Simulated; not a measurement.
# K4P4Na2In2, r2SCAN: a self-consistent calculation at fixed positions

Program: an electronic-structure code (development build), plane waves with its own PAW datasets. The cell is disordered. It was generated, and needn't be a real material.

## Input

Lengths are in Å, energies in eV and positions fractional. Keys for the starting density, mixing and convergence are left out.

```yaml
crystal:
  lattice:
    - [7.678136, -1.348465, 0.544154]
    - [0.256319, 6.895916, 1.721523]
    - [-0.055485, -0.85564, 6.16871]
  atoms:
    - { symbol: K, position: [0.420934, 0.238961, 0.848514] }
    - { symbol: K, position: [0.375987, 0.827164, 0.58452] }
    - { symbol: K, position: [0.755738, 0.591676, 0.567252] }
    - { symbol: K, position: [0.288624, 0.409011, 0.338727] }
    - { symbol: P, position: [0.01029, 0.909985, 0.651219] }
    - { symbol: P, position: [0.554308, 0.758461, 0.103851] }
    - { symbol: P, position: [0.601197, 0.073704, 0.222054] }
    - { symbol: P, position: [0.135713, 0.01604, 0.288138] }
    - { symbol: Na, position: [0.744109, 0.449, 0.089137] }
    - { symbol: Na, position: [0.093867, 0.722357, 0.03458] }
    - { symbol: In, position: [0.866913, 0.183975, 0.436377] }
    - { symbol: In, position: [0.905814, 0.127458, 0.929985] }
kpoints:
  mp_grid: { grid: [3, 3, 3], shift: [0.0, 0.0, 0.0] }
magnetization:
  spin_polarized: false
scf:
  occupations: { method: fermi_dirac }
  lower_state_search: "off"
hamiltonian:
  pseudopotentials: { kind: paw }
  xc: r2scan
basis:
  ecutwfc: 500
```

## Result

- Free energy: -23408.4248 eV per cell, -1950.7021 eV per atom (its zero depends on the PAW datasets)
- Energy extrapolated to zero smearing: -23408.3897 eV per cell
- Valence electrons: 100
- k-points at the start of the run: 14
- Spin: not polarised

Electrons near each atom are the smooth valence density's integral over a sphere (radii in Å: K 1.40, P 1.39, Na 1.40, In 1.40). The spheres may overlap, only waves up to 11 Å⁻¹ are summed, and the values aren't ionic charges.

| Atom | Electrons |
|---|---|
| K 1 | 7.84 |
| K 2 | 7.90 |
| K 3 | 7.88 |
| K 4 | 7.88 |
| P 5 | 4.51 |
| P 6 | 4.27 |
| P 7 | 4.40 |
| P 8 | 4.40 |
| Na 9 | 8.38 |
| Na 10 | 8.28 |
| In 11 | 11.54 |
| In 12 | 11.41 |

Long-wave Fourier components of the smooth valence density, as its integral over the cell times exp(-iG·r), in electrons:

| h k l | d, Å | Re | Im |
|---|---|---|---|
| 1 0 0 | 7.726 | 9.73 | 10.5 |
| 0 1 0 | 7.016 | 6.40 | -9.84 |
| 0 0 1 | 6.163 | 2.39 | -6.30 |
| 1 -1 0 | 5.551 | -2.13 | 1.04 |
| 1 0 1 | 5.064 | 3.58 | 1.64 |
| 0 1 1 | 4.925 | -4.73 | 4.24 |
| 1 1 0 | 4.898 | 19.9 | -7.22 |
| 1 0 -1 | 4.604 | 2.45 | 2.52 |
| 0 1 -1 | 4.383 | 2.53 | -7.58 |
| 1 -1 -1 | 4.172 | -7.77 | -12.1 |
| 1 1 1 | 4.134 | 3.78 | 8.73 |
| 1 -1 1 | 4.079 | 3.57 | -6.11 |
| 2 0 0 | 3.863 | -4.63 | 17.2 |
| 1 1 -1 | 3.592 | 2.53 | 10.0 |

This state isn't known to be the ground state.
